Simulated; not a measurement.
# Sm2Se8Ge2K2, PBE: a self-consistent calculation at fixed positions

Program: an electronic-structure code (development build), plane waves with its own PAW datasets. The cell is a slab in vacuum. It was generated, and needn't be a real material.

## Input

Lengths are in Å, energies in eV and positions fractional. Keys for the starting density, mixing and convergence are left out.

```yaml
crystal:
  lattice:
    - [6.901693, 0.0, 0.0]
    - [0.013446, -12.645542, 0.0]
    - [0.0, 0.0, 13.514784]
  atoms:
    - { symbol: Sm, position: [0.316914, 0.677684, 0.122938] }
    - { symbol: Sm, position: [0.783685, 0.810022, 0.282986] }
    - { symbol: Se, position: [0.067797, 0.612312, 0.294127] }
    - { symbol: Se, position: [0.546568, 0.869168, 0.127209] }
    - { symbol: Se, position: [0.529273, 0.626543, 0.274052] }
    - { symbol: Se, position: [0.011211, 0.865004, 0.102509] }
    - { symbol: Ge, position: [0.778334, 0.561484, 0.180084] }
    - { symbol: Ge, position: [0.307059, 0.919084, 0.230941] }
    - { symbol: Se, position: [0.249318, 0.109213, 0.23062] }
    - { symbol: Se, position: [0.760852, 0.378313, 0.155633] }
    - { symbol: Se, position: [0.683504, 0.60882, 0.056146] }
    - { symbol: Se, position: [0.183638, 0.463815, 0.032723] }
    - { symbol: K, position: [0.752919, 0.122366, 0.140031] }
    - { symbol: K, position: [0.31601, 0.364637, 0.276229] }
kpoints:
  mp_grid: { grid: [3, 2, 1], shift: [0.5, 0.0, 0.0] }
magnetization:
  spin_polarized: false
scf:
  occupations: { method: fermi_dirac }
  lower_state_search: "off"
hamiltonian:
  pseudopotentials: { kind: paw }
  xc: pbe
basis:
  ecutwfc: 420
```

## Result

- Free energy: -71904.0517 eV per cell, -5136.0037 eV per atom (its zero depends on the PAW datasets)
- Energy extrapolated to zero smearing: -71903.1607 eV per cell
- Valence electrons: 206
- k-points at the start of the run: 4
- Spin: not polarised

Electrons near each atom are the smooth valence density's integral over a sphere (radii in Å: Sm 1.40, Se 1.40, Ge 1.40, K 1.40). The spheres may overlap, only waves up to 11 Å⁻¹ are summed, and the values aren't ionic charges.

| Atom | Electrons |
|---|---|
| Sm 1 | 13.73 |
| Sm 2 | 13.67 |
| Se 3 | 14.94 |
| Se 4 | 15.20 |
| Se 5 | 15.26 |
| Se 6 | 14.88 |
| Ge 7 | 13.91 |
| Ge 8 | 12.92 |
| Se 9 | 14.92 |
| Se 10 | 14.93 |
| Se 11 | 15.58 |
| Se 12 | 14.68 |
| K 13 | 7.80 |
| K 14 | 7.79 |

Long-wave Fourier components of the smooth valence density, as its integral over the cell times exp(-iG·r), in electrons:

| h k l | d, Å | Re | Im |
|---|---|---|---|
| 0 0 1 | 13.515 | 77.1 | -155 |
| 0 1 0 | 12.646 | -29.9 | 57.2 |
| 0 1 1 | 9.234 | 27.2 | 30.5 |
| 0 1 -1 | 9.234 | -57.6 | 5.74 |
| 1 0 0 | 6.902 | -7.18 | 1.46 |
| 0 0 2 | 6.757 | -59.7 | -75.6 |
| 0 2 0 | 6.323 | 15.6 | -7.19 |
| 1 0 1 | 6.147 | -0.97 | 16.4 |
| 1 0 -1 | 6.147 | -3.35 | -1.39 |
| 1 1 0 | 6.061 | -13.1 | -24.2 |
| 1 -1 0 | 6.055 | 8.62 | -8.07 |
| 0 1 2 | 5.960 | 3.63 | -13.0 |
| 0 1 -2 | 5.960 | -26.0 | -11.2 |
| 0 2 1 | 5.727 | 5.25 | 3.94 |

This state isn't known to be the ground state.
